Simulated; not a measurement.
# Ba2Au2Sb2, a composed functional: a self-consistent calculation at fixed positions

Program: an electronic-structure code (development build), plane waves with its own PAW datasets. The cell matches entry 2200818 of the Crystallography Open Database, at 1.022 times its volume per atom.

## Input

Lengths are in Å, energies in eV and positions fractional. Keys for the starting density, mixing and convergence are left out.

```yaml
crystal:
  lattice:
    - [2.390088, 4.13975, 0.0]
    - [-2.390088, 4.13975, 0.0]
    - [0.0, 0.0, 9.374325]
  atoms:
    - { symbol: Ba, position: [0.0, 0.0, 0.0] }
    - { symbol: Ba, position: [0.0, 0.0, 0.5] }
    - { symbol: Au, position: [0.3333, 0.3334, 0.25] }
    - { symbol: Au, position: [0.6666, 0.6667, 0.75] }
    - { symbol: Sb, position: [0.3333, 0.3334, 0.75] }
    - { symbol: Sb, position: [0.6666, 0.6667, 0.25] }
kpoints:
  mp_grid: { grid: [4, 4, 2], shift: [0.0, 0.0, 0.5] }
magnetization:
  spin_polarized: false
scf:
  occupations: { method: methfessel_paxton, width: 0.0226 }
  lower_state_search: "off"
hamiltonian:
  pseudopotentials: { kind: paw }
  xc: { exchange: { slater: 0.52, rpbe: 0.48 }, correlation: lda }
basis:
  ecutwfc: 420
```

## Result

- Free energy: -50782.8056 eV per cell, -8463.8009 eV per atom (its zero depends on the PAW datasets)
- Energy extrapolated to zero smearing: -50782.8056 eV per cell
- Valence electrons: 88
- k-points at the start of the run: 7
- Spin: not polarised

Electrons near each atom are the smooth valence density's integral over a sphere (radii in Å: Ba 1.40, Au 1.40, Sb 1.40). The spheres may overlap, only waves up to 11 Å⁻¹ are summed, and the values aren't ionic charges.

| Atom | Electrons |
|---|---|
| Ba 1 | 7.37 |
| Ba 2 | 7.37 |
| Au 3 | 17.91 |
| Au 4 | 17.91 |
| Sb 5 | 13.24 |
| Sb 6 | 13.24 |

Long-wave Fourier components of the smooth valence density, as its integral over the cell times exp(-iG·r), in electrons:

| h k l | d, Å | Re | Im |
|---|---|---|---|
| 0 0 2 | 4.687 | -42.4 | 0.00 |
| 0 1 0 | 4.140 | -15.0 | 0.01 |
| 1 0 0 | 4.140 | -15.0 | -0.01 |
| 1 1 0 | 4.140 | -15.0 | 0.00 |
| 0 1 1 | 3.787 | -5.77 | 0.00 |
| 0 1 -1 | 3.787 | 5.77 | 0.00 |
| 1 0 1 | 3.787 | -5.77 | 0.00 |
| 1 0 -1 | 3.787 | 5.77 | 0.00 |
| 1 1 1 | 3.787 | 5.77 | 0.00 |
| 1 1 -1 | 3.787 | -5.77 | 0.00 |
| 0 1 2 | 3.103 | 28.5 | -0.01 |
| 0 1 -2 | 3.103 | 28.5 | -0.01 |
| 1 0 2 | 3.103 | 28.5 | 0.01 |
| 1 0 -2 | 3.103 | 28.5 | 0.01 |

This state isn't known to be the ground state.
